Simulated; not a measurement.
# Cu4Tm4S8, a composed functional: a self-consistent calculation at fixed positions

Program: an electronic-structure code (development build), plane waves with its own PAW datasets. The cell is a known structure type with other elements put in, then strained and with its atoms displaced. It was generated, and needn't be a real material.

## Input

Lengths are in Å, energies in eV and positions fractional. Keys for the starting density, mixing and convergence are left out.

```yaml
crystal:
  lattice:
    - [6.340407, 0.016975, -0.053975]
    - [0.01861, 6.828054, 0.022306]
    - [-1.013448, 0.018552, 6.379653]
  atoms:
    - { symbol: Cu, position: [0.415984, 0.17003, 0.436805] }
    - { symbol: Cu, position: [0.566341, 0.664485, 0.067319] }
    - { symbol: Cu, position: [0.587555, 0.830065, 0.55519] }
    - { symbol: Cu, position: [0.419512, 0.340975, 0.938454] }
    - { symbol: Tm, position: [0.809322, 0.046268, 0.196358] }
    - { symbol: Tm, position: [0.213475, 0.544746, 0.309585] }
    - { symbol: Tm, position: [0.185734, 0.952571, 0.804045] }
    - { symbol: Tm, position: [0.804047, 0.451813, 0.705451] }
    - { symbol: S, position: [0.422876, 0.598408, 0.70616] }
    - { symbol: S, position: [0.602199, 0.11423, 0.775566] }
    - { symbol: S, position: [0.585539, 0.390058, 0.297703] }
    - { symbol: S, position: [0.415704, 0.901114, 0.215664] }
    - { symbol: S, position: [0.092484, 0.224587, 0.504138] }
    - { symbol: S, position: [0.926536, 0.742335, 0.988543] }
    - { symbol: S, position: [0.91639, 0.777059, 0.504211] }
    - { symbol: S, position: [0.077799, 0.266803, 0.973223] }
kpoints:
  mp_grid: { grid: [3, 3, 3], shift: [0.5, 0.5, 0.5] }
magnetization:
  spin_polarized: false
scf:
  occupations: { method: methfessel_paxton, width: 0.2746 }
  lower_state_search: standard
hamiltonian:
  pseudopotentials: { kind: paw }
  xc: { exchange: r2scan, correlation: pbe }
basis:
  ecutwfc: 500
```

## Result

- Free energy: -85470.5324 eV per cell, -5341.9083 eV per atom (its zero depends on the PAW datasets)
- Energy extrapolated to zero smearing: -85470.4444 eV per cell
- Valence electrons: 216
- k-points at the start of the run: 14
- Spin: not polarised

Electrons near each atom are the smooth valence density's integral over a sphere (radii in Å: Cu 1.40, Tm 1.40, S 1.32). The spheres may overlap, only waves up to 11 Å⁻¹ are summed, and the values aren't ionic charges.

| Atom | Electrons |
|---|---|
| Cu 1 | 19.09 |
| Cu 2 | 18.79 |
| Cu 3 | 18.97 |
| Cu 4 | 18.85 |
| Tm 5 | 20.88 |
| Tm 6 | 20.87 |
| Tm 7 | 20.93 |
| Tm 8 | 20.94 |
| S 9 | 5.65 |
| S 10 | 5.55 |
| S 11 | 5.68 |
| S 12 | 5.63 |
| S 13 | 5.58 |
| S 14 | 5.53 |
| S 15 | 5.58 |
| S 16 | 5.60 |

Long-wave Fourier components of the smooth valence density, as the integral over the cell of the density times exp(-iG·r), in electrons:

| h k l | d, Å | Re | Im |
|---|---|---|---|
| 0 1 0 | 6.828 | -0.81 | -0.64 |
| 0 0 1 | 6.371 | -1.04 | 0.77 |
| 1 0 0 | 6.253 | -34.4 | -1.12 |
| 1 0 -1 | 4.885 | 3.95 | -5.38 |
| 0 1 1 | 4.673 | -5.14 | -1.45 |
| 0 1 -1 | 4.643 | -7.46 | 1.07 |
| 1 1 0 | 4.626 | -3.57 | 1.55 |
| 1 -1 0 | 4.597 | 16.5 | 2.91 |
| 1 0 1 | 4.134 | -0.39 | 5.06 |
| 1 -1 -1 | 3.973 | -23.9 | 0.51 |
| 1 1 -1 | 3.973 | -15.6 | -0.78 |
| 1 1 1 | 3.550 | 77.3 | -1.92 |
| 1 -1 1 | 3.523 | 74.9 | -1.23 |
| 0 2 0 | 3.414 | 16.5 | 1.71 |

This state isn't known to be the ground state. Spin polarisation was switched off, and a magnetic state may lie much lower.
